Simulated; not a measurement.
# Cl6Ru2, r2SCAN: a self-consistent calculation at fixed positions

Program: an electronic-structure code (development build), plane waves with its own PAW datasets. The cell is strained, with displaced atoms. It was generated, and needn't be a real material.

## Input

Lengths are in Å, energies in eV and positions fractional. Keys for the starting density, mixing and convergence are left out.

```yaml
crystal:
  lattice:
    - [6.129766, 0.067002, 0.031253]
    - [-3.006857, 5.409408, 0.085866]
    - [0.028844, 0.108162, 5.72184]
  atoms:
    - { symbol: Cl, position: [0.306267, 0.000221, 0.249043] }
    - { symbol: Cl, position: [0.310528, 0.311407, 0.744422] }
    - { symbol: Cl, position: [0.997632, 0.305895, 0.254578] }
    - { symbol: Cl, position: [0.675874, 0.994161, 0.751454] }
    - { symbol: Cl, position: [0.69395, 0.691669, 0.242993] }
    - { symbol: Cl, position: [0.003577, 0.688426, 0.759165] }
    - { symbol: Ru, position: [0.009307, 0.009754, 0.003612] }
    - { symbol: Ru, position: [0.998977, 0.003812, 0.49366] }
kpoints:
  mp_grid: { grid: [4, 4, 3], shift: [0.0, 0.5, 0.5] }
magnetization:
  spin_polarized: false
scf:
  occupations: { method: fermi_dirac }
  lower_state_search: "off"
hamiltonian:
  pseudopotentials: { kind: paw }
  xc: r2scan
basis:
  ecutwfc: 500
```

## Result

- Free energy: -18288.4772 eV per cell, -2286.0596 eV per atom (its zero depends on the PAW datasets)
- Energy extrapolated to zero smearing: -18288.3995 eV per cell
- Valence electrons: 74
- k-points at the start of the run: 24
- Spin: not polarised

Electrons near each atom are the smooth valence density's integral over a sphere (radii in Å: Cl 1.28, Ru 1.40). The spheres may overlap, only waves up to 11 Å⁻¹ are summed, and the values aren't ionic charges.

| Atom | Electrons |
|---|---|
| Cl 1 | 6.27 |
| Cl 2 | 6.22 |
| Cl 3 | 6.28 |
| Cl 4 | 6.20 |
| Cl 5 | 6.22 |
| Cl 6 | 6.20 |
| Ru 7 | 15.12 |
| Ru 8 | 15.11 |

Long-wave Fourier components of the smooth valence density, as the integral over the cell of the density times exp(-iG·r), in electrons:

| h k l | d, Å | Re | Im |
|---|---|---|---|
| 0 0 1 | 5.719 | 0.31 | -0.81 |
| 0 1 0 | 5.439 | 29.7 | -0.95 |
| 1 0 0 | 5.389 | 29.3 | -0.90 |
| 1 -1 0 | 5.291 | 29.1 | 0.32 |
| 0 1 1 | 4.017 | -0.23 | -0.69 |
| 1 0 1 | 3.976 | 0.40 | -1.76 |
| 1 -1 -1 | 3.903 | 0.04 | 0.60 |
| 1 0 -1 | 3.870 | -0.23 | 0.93 |
| 0 1 -1 | 3.870 | 0.21 | 1.25 |
| 1 -1 1 | 3.865 | -0.09 | -1.94 |
| 1 1 0 | 3.150 | 8.88 | -1.48 |
| 1 -2 0 | 3.092 | 9.09 | 1.32 |
| 2 -1 0 | 3.064 | 9.28 | -0.58 |
| 0 0 2 | 2.859 | -1.19 | 0.39 |

This state isn't known to be the ground state.
